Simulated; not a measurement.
# Gd2Cr2H8, PBE: a self-consistent calculation at fixed positions

Program: an electronic-structure code (development build), plane waves with its own PAW datasets. The cell is a known structure type with other elements put in, then strained and with its atoms displaced. It was generated, and needn't be a real material.

## Input

Lengths are in Å, energies in eV and positions fractional. Keys for the starting density, mixing and convergence are left out.

```yaml
crystal:
  lattice:
    - [-3.682462, 3.744726, 3.39321]
    - [3.421216, -3.604411, 2.935118]
    - [3.41854, 3.340489, -3.233141]
  atoms:
    - { symbol: Gd, position: [0.994016, 0.991304, 0.992953] }
    - { symbol: Gd, position: [0.750828, 0.248414, 0.496223] }
    - { symbol: Cr, position: [0.5003, 0.498863, 0.005864] }
    - { symbol: Cr, position: [0.25547, 0.757449, 0.50453] }
    - { symbol: H, position: [0.512965, 0.331847, 0.182824] }
    - { symbol: H, position: [0.075842, 0.395981, 0.311131] }
    - { symbol: H, position: [0.148162, 0.33564, 0.816249] }
    - { symbol: H, position: [0.082445, 0.770339, 0.686764] }
    - { symbol: H, position: [0.236398, 0.920546, 0.319044] }
    - { symbol: H, position: [0.671118, 0.484455, 0.821063] }
    - { symbol: H, position: [0.59921, 0.915789, 0.676967] }
    - { symbol: H, position: [0.667326, 0.850817, 0.181863] }
kpoints:
  mp_grid: { grid: [4, 4, 4], shift: [0.0, 0.5, 0.5] }
magnetization:
  spin_polarized: false
scf:
  occupations: { method: fermi_dirac }
  lower_state_search: "off"
hamiltonian:
  pseudopotentials: { kind: paw }
  xc: pbe
basis:
  ecutwfc: 420
```

## Result

- Free energy: -25531.1053 eV per cell, -2127.5921 eV per atom (its zero depends on the PAW datasets)
- Energy extrapolated to zero smearing: -25530.1176 eV per cell
- Valence electrons: 72
- k-points at the start of the run: 32
- Spin: not polarised

Electrons near each atom are the smooth valence density's integral over a sphere (radii in Å: Gd 1.40, Cr 1.40, H 0.66). The spheres may overlap, only waves up to 11 Å⁻¹ are summed, and the values aren't ionic charges.

| Atom | Electrons |
|---|---|
| Gd 1 | 15.78 |
| Gd 2 | 15.78 |
| Cr 3 | 13.43 |
| Cr 4 | 13.41 |
| H 5 | 0.72 |
| H 6 | 0.72 |
| H 7 | 0.68 |
| H 8 | 0.69 |
| H 9 | 0.71 |
| H 10 | 0.69 |
| H 11 | 0.69 |
| H 12 | 0.74 |

Long-wave Fourier components of the smooth valence density, as its integral over the cell times exp(-iG·r), in electrons:

| h k l | d, Å | Re | Im |
|---|---|---|---|
| 1 -1 0 | 5.092 | -0.02 | -0.29 |
| 1 0 -1 | 4.829 | 1.70 | -2.53 |
| 1 0 0 | 4.801 | 1.66 | 2.56 |
| 0 0 1 | 4.733 | 0.02 | 0.13 |
| 0 1 -1 | 4.614 | 1.82 | 1.51 |
| 0 1 0 | 4.448 | 2.47 | -1.15 |
| 1 -1 1 | 3.533 | 45.4 | -0.22 |
| 1 -1 -1 | 3.404 | 44.2 | -0.49 |
| 1 1 -1 | 3.154 | 0.03 | 1.63 |
| 2 -1 0 | 2.970 | 0.02 | 0.23 |
| 2 -1 -1 | 2.937 | 0.53 | -0.49 |
| 2 0 -1 | 2.796 | 36.1 | -0.07 |
| 1 -2 1 | 2.793 | 0.30 | 0.12 |
| 1 0 -2 | 2.756 | 0.52 | -1.22 |

This state isn't known to be the ground state.
